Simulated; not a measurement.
# Ir2FeC6N6, a composed functional: a self-consistent calculation at fixed positions

Program: an electronic-structure code (development build), plane waves with its own PAW datasets. The cell is a known structure type with other elements put in, then strained and with its atoms displaced. It was generated, and needn't be a real material.

## Input

Lengths are in Å, energies in eV and positions fractional. Keys for the starting density, mixing and convergence are left out.

```yaml
crystal:
  lattice:
    - [0.192919, 5.011782, 5.011708]
    - [5.042567, 0.066433, 5.138193]
    - [4.987055, 5.082756, 0.121945]
  atoms:
    - { symbol: Ir, position: [0.498733, 0.499604, 0.502091] }
    - { symbol: Ir, position: [0.247466, 0.249174, 0.250522] }
    - { symbol: Fe, position: [0.998899, 0.997657, 0.002642] }
    - { symbol: C, position: [0.810988, 0.184648, 0.19198] }
    - { symbol: C, position: [0.811234, 0.186998, 0.810021] }
    - { symbol: C, position: [0.192157, 0.810376, 0.808073] }
    - { symbol: C, position: [0.193531, 0.808856, 0.193669] }
    - { symbol: C, position: [0.809381, 0.810713, 0.191797] }
    - { symbol: C, position: [0.193131, 0.191516, 0.808275] }
    - { symbol: "N", position: [0.690652, 0.306097, 0.313631] }
    - { symbol: "N", position: [0.686386, 0.313376, 0.692309] }
    - { symbol: "N", position: [0.306668, 0.689049, 0.691205] }
    - { symbol: "N", position: [0.30527, 0.693147, 0.310176] }
    - { symbol: "N", position: [0.691872, 0.689871, 0.308481] }
    - { symbol: "N", position: [0.31123, 0.311053, 0.690957] }
kpoints:
  mp_grid: { grid: [3, 3, 3], shift: [0.5, 0.0, 0.0] }
magnetization:
  spin_polarized: false
scf:
  occupations: { method: methfessel_paxton, width: 0.1019 }
  lower_state_search: "off"
hamiltonian:
  pseudopotentials: { kind: paw }
  xc: { exchange: r2scan, correlation: pbesol }
basis:
  ecutwfc: 500
```

## Result

- Free energy: -32231.7578 eV per cell, -2148.7839 eV per atom (its zero depends on the PAW datasets)
- Energy extrapolated to zero smearing: -32231.7494 eV per cell
- Valence electrons: 104
- k-points at the start of the run: 14
- Spin: not polarised

Electrons near each atom are the smooth valence density's integral over a sphere (radii in Å: Ir 1.40, Fe 1.40, C 1.06, N 1.02). The spheres may overlap, only waves up to 11 Å⁻¹ are summed, and the values aren't ionic charges.

| Atom | Electrons |
|---|---|
| Ir 1 | 17.45 |
| Ir 2 | 15.28 |
| Fe 3 | 17.47 |
| C 4 | 4.55 |
| C 5 | 4.42 |
| C 6 | 4.62 |
| C 7 | 4.70 |
| C 8 | 4.51 |
| C 9 | 4.49 |
| N 10 | 5.50 |
| N 11 | 5.42 |
| N 12 | 5.57 |
| N 13 | 5.57 |
| N 14 | 5.45 |
| N 15 | 5.49 |

Long-wave Fourier components of the smooth valence density, as its integral over the cell times exp(-iG·r), in electrons:

| h k l | d, Å | Re | Im |
|---|---|---|---|
| 1 1 1 | 5.899 | -2.75 | 14.5 |
| 0 1 0 | 5.795 | -2.03 | -14.1 |
| 0 0 1 | 5.708 | -2.46 | -14.3 |
| 1 0 0 | 5.600 | -2.00 | -14.4 |
| 1 0 1 | 5.013 | 33.0 | -0.62 |
| 1 1 0 | 5.009 | 33.1 | 0.58 |
| 0 1 1 | 4.912 | 32.9 | -0.55 |
| 1 2 1 | 3.599 | 29.7 | 0.29 |
| 1 1 2 | 3.558 | 29.2 | -0.14 |
| 0 1 -1 | 3.547 | 29.2 | 1.01 |
| 2 1 1 | 3.540 | 29.1 | 0.87 |
| 1 -1 0 | 3.461 | 28.8 | 0.00 |
| 1 0 -1 | 3.423 | 28.4 | 0.97 |
| 2 2 1 | 3.064 | 2.51 | -10.1 |

This state isn't known to be the ground state.
